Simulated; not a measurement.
# Cu2Ge2Sc2, HSE06: a self-consistent calculation at fixed positions

Program: an electronic-structure code (development build), plane waves with its own PAW datasets. The cell is a known structure type with other elements put in, at an estimated volume. It was generated, and needn't be a real material.

## Input

Lengths are in Å, energies in eV and positions fractional. Keys for the starting density, mixing and convergence are left out.

```yaml
crystal:
  lattice:
    - [4.042011, 0.0, 0.0]
    - [-2.021005, 3.500486, 0.0]
    - [0.0, 0.0, 7.62037]
  atoms:
    - { symbol: Cu, position: [0.3333, 0.6667, 0.75] }
    - { symbol: Cu, position: [0.6666, 0.3333, 0.25] }
    - { symbol: Ge, position: [0.3333, 0.6667, 0.25] }
    - { symbol: Ge, position: [0.6666, 0.3333, 0.75] }
    - { symbol: Sc, position: [0.0, 0.0, 0.0] }
    - { symbol: Sc, position: [0.0, 0.0, 0.5] }
kpoints:
  mp_grid: { grid: [3, 3, 1], shift: [0, 0, 0] }
magnetization:
  spin_polarized: false
scf:
  occupations: { method: fermi_dirac }
hamiltonian:
  pseudopotentials: { kind: paw }
  xc: hse06
basis:
  ecutwfc: 420
```

## Result

The hybrid ran on the mesh above. Its free energy and density were then corrected to a 5×5×3 mesh, by adding the change that a PBE run showed between the two meshes.

- Free energy: -26115.5285 eV per cell, -4352.5881 eV per atom (its zero depends on the PAW datasets)
- Valence electrons: 88
- k-points at the start of the run: 4
- Spin: not polarised

Electrons near each atom are the smooth valence density's integral over a sphere (radii in Å: Cu 1.40, Ge 1.40, Sc 1.40). The spheres may overlap, only waves up to 11 Å⁻¹ are summed, and the values aren't ionic charges.

| Atom | Electrons |
|---|---|
| Cu 1 | 18.85 |
| Cu 2 | 18.85 |
| Ge 3 | 13.22 |
| Ge 4 | 13.22 |
| Sc 5 | 9.22 |
| Sc 6 | 9.22 |

Long-wave Fourier components of the smooth valence density, as the integral over the cell of the density times exp(-iG·r), in electrons:

| h k l | d, Å | Re | Im |
|---|---|---|---|
| 0 0 2 | 3.810 | -39.1 | 0.00 |
| 0 1 0 | 3.501 | -12.1 | 0.00 |
| 1 -1 0 | 3.501 | -12.1 | -0.01 |
| 1 0 0 | 3.501 | -12.1 | -0.01 |
| 0 1 1 | 3.181 | -8.57 | 0.00 |
| 0 1 -1 | 3.181 | 8.57 | 0.00 |
| 1 -1 1 | 3.181 | -8.56 | 0.00 |
| 1 -1 -1 | 3.181 | 8.56 | 0.00 |
| 1 0 1 | 3.181 | 8.56 | 0.00 |
| 1 0 -1 | 3.181 | -8.56 | 0.00 |
| 0 1 2 | 2.578 | 33.1 | 0.00 |
| 0 1 -2 | 2.578 | 33.1 | 0.00 |
| 1 -1 2 | 2.578 | 33.1 | 0.01 |
| 1 -1 -2 | 2.578 | 33.1 | 0.01 |

This state isn't known to be the ground state.
